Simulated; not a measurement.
# Cu2F4, r2SCAN +U with spin-orbit coupling: a self-consistent calculation at fixed positions

Program: an electronic-structure code (development build), plane waves with its own PAW datasets. The cell is a known structure type with other elements put in, at an estimated volume. It was generated, and needn't be a real material.

## Input

Lengths are in Å, energies in eV and positions fractional. Keys for the starting density, mixing and convergence are left out.

```yaml
crystal:
  lattice:
    - [4.82215439, 0.0, 0.0]
    - [0.0, 4.82215439, 0.0]
    - [0.0, 0.0, 3.16985127]
  atoms:
    - { symbol: Cu, position: [0.0, 0.0, 0.0] }
    - { symbol: Cu, position: [0.5, 0.5, 0.5] }
    - { symbol: F, position: [0.304, 0.304, 0.0] }
    - { symbol: F, position: [0.696, 0.696, 0.0] }
    - { symbol: F, position: [0.804, 0.196, 0.5] }
    - { symbol: F, position: [0.196, 0.804, 0.5] }
kpoints:
  mp_grid: { grid: [4, 4, 6], shift: [0.5, 0.5, 0.5] }
magnetization:
  noncollinear: true
  spin_orbit: true
scf:
  occupations: { method: fermi_dirac, width: 0.0256 }
hamiltonian:
  pseudopotentials: { kind: paw_fr }
  xc: r2scan
  hubbard:
    projectors: all-electron-ortho-atomic
    sites: [{ species: Cu, l: d, u: 2.82, j: 0.69 }]
    double_counting: amf
basis:
  ecutwfc: 500
```

## Result

- Free energy: -16496.3289 eV per cell, -2749.3881 eV per atom (its zero depends on the PAW datasets)
- Energy extrapolated to zero smearing: -16496.3171 eV per cell
- Valence electrons: 66
- k-points at the start of the run: 9
- Spin: spinor wavefunctions, with every site's spin moment under 0.01 μB

Electrons near each atom are the smooth valence density's integral over a sphere (radii in Å: Cu 1.40, F 0.96). The spheres may overlap, only waves up to 11 Å⁻¹ are summed, and the values aren't ionic charges.

| Atom | Electrons |
|---|---|
| Cu 1 | 18.42 |
| Cu 2 | 18.42 |
| F 3 | 6.72 |
| F 4 | 6.72 |
| F 5 | 6.72 |
| F 6 | 6.72 |

Eigenvalues of the Hubbard occupation matrices (spin and orbital together):

- Cu 1 3d: 0.73 0.73 0.91 0.91 0.99 0.99 0.99 0.99 1.00 1.00
- Cu 2 3d: 0.73 0.73 0.91 0.91 0.99 0.99 0.99 0.99 1.00 1.00

Long-wave Fourier components of the smooth valence density, as its integral over the cell times exp(-iG·r), in electrons:

| h k l | d, Å | Re | Im |
|---|---|---|---|
| 1 1 0 | 3.410 | 32.7 | 0.00 |
| 1 -1 0 | 3.410 | 32.7 | 0.00 |
| 0 1 1 | 2.649 | 20.4 | 0.00 |
| 0 1 -1 | 2.649 | 20.4 | 0.00 |
| 1 0 1 | 2.649 | 20.4 | 0.00 |
| 1 0 -1 | 2.649 | 20.4 | 0.00 |
| 0 2 0 | 2.411 | 11.1 | 0.00 |
| 2 0 0 | 2.411 | 11.1 | 0.00 |
| 1 1 1 | 2.322 | -16.4 | 0.00 |
| 1 1 -1 | 2.322 | -16.4 | 0.00 |
| 1 -1 1 | 2.322 | 16.4 | 0.00 |
| 1 -1 -1 | 2.322 | 16.4 | 0.00 |
| 1 2 0 | 2.156 | 10.2 | 0.00 |
| 1 -2 0 | 2.156 | -10.2 | 0.00 |

A later search on this cell and these settings reached a state 232 meV per atom lower, so the state above isn't the ground state.
